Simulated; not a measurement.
# P6Rh2, PBEsol: a self-consistent calculation at fixed positions

Program: an electronic-structure code (development build), plane waves with its own PAW datasets. The cell is a known structure type with other elements put in, at an estimated volume. It was generated, and needn't be a real material.

## Input

Lengths are in Å, energies in eV and positions fractional. Keys for the starting density, mixing and convergence are left out.

```yaml
crystal:
  lattice:
    - [2.55845183, -1.83032383, -4.62721931]
    - [0.0, 3.145744, -4.62721931]
    - [3.55988492, 1.83032383, 4.62721931]
  atoms:
    - { symbol: P, position: [0.917, 0.583, 0.75] }
    - { symbol: P, position: [0.25, 0.917, 0.75] }
    - { symbol: P, position: [0.583, 0.25, 0.75] }
    - { symbol: P, position: [0.083, 0.417, 0.25] }
    - { symbol: P, position: [0.75, 0.083, 0.25] }
    - { symbol: P, position: [0.417, 0.75, 0.25] }
    - { symbol: Rh, position: [0.0, 0.0, 0.0] }
    - { symbol: Rh, position: [0.5, 0.5, 0.5] }
kpoints:
  mp_grid: { grid: [4, 4, 4], shift: [0.0, 0.0, 0.5] }
magnetization:
  spin_polarized: false
scf:
  occupations: { method: cold, width: 0.1635 }
  lower_state_search: "off"
hamiltonian:
  pseudopotentials: { kind: paw }
  xc: pbesol
basis:
  ecutwfc: 420
```

## Result

- Free energy: -17115.4142 eV per cell, -2139.4268 eV per atom (its zero depends on the PAW datasets)
- Energy extrapolated to zero smearing: -17115.4093 eV per cell
- Valence electrons: 64
- k-points at the start of the run: 10
- Spin: not polarised

Electrons near each atom are the smooth valence density's integral over a sphere (radii in Å: P 1.39, Rh 1.40). The spheres may overlap, only waves up to 11 Å⁻¹ are summed, and the values aren't ionic charges.

| Atom | Electrons |
|---|---|
| P 1 | 4.45 |
| P 2 | 4.45 |
| P 3 | 4.45 |
| P 4 | 4.45 |
| P 5 | 4.45 |
| P 6 | 4.45 |
| Rh 7 | 17.09 |
| Rh 8 | 17.09 |

Long-wave Fourier components of the smooth valence density, as the integral over the cell of the density times exp(-iG·r), in electrons:

| h k l | d, Å | Re | Im |
|---|---|---|---|
| 1 1 0 | 4.115 | 26.1 | 0.00 |
| 0 1 -1 | 4.115 | 26.1 | 0.00 |
| 1 0 -1 | 4.115 | 26.1 | 0.00 |
| 1 0 1 | 3.037 | 21.6 | 0.00 |
| 0 1 1 | 3.037 | 21.6 | 0.00 |
| 1 1 -2 | 3.037 | 21.6 | 0.00 |
| 2 1 -1 | 2.798 | 15.9 | 0.00 |
| 1 2 -1 | 2.798 | 15.9 | 0.00 |
| 1 -1 0 | 2.798 | 15.9 | 0.00 |
| 0 0 2 | 2.598 | 11.8 | 0.00 |
| 1 -1 1 | 2.463 | 4.87 | 0.00 |
| 2 1 0 | 2.463 | -4.87 | 0.00 |
| 1 2 0 | 2.463 | 4.87 | 0.00 |
| 1 2 -2 | 2.463 | -4.87 | 0.00 |

This state isn't known to be the ground state.
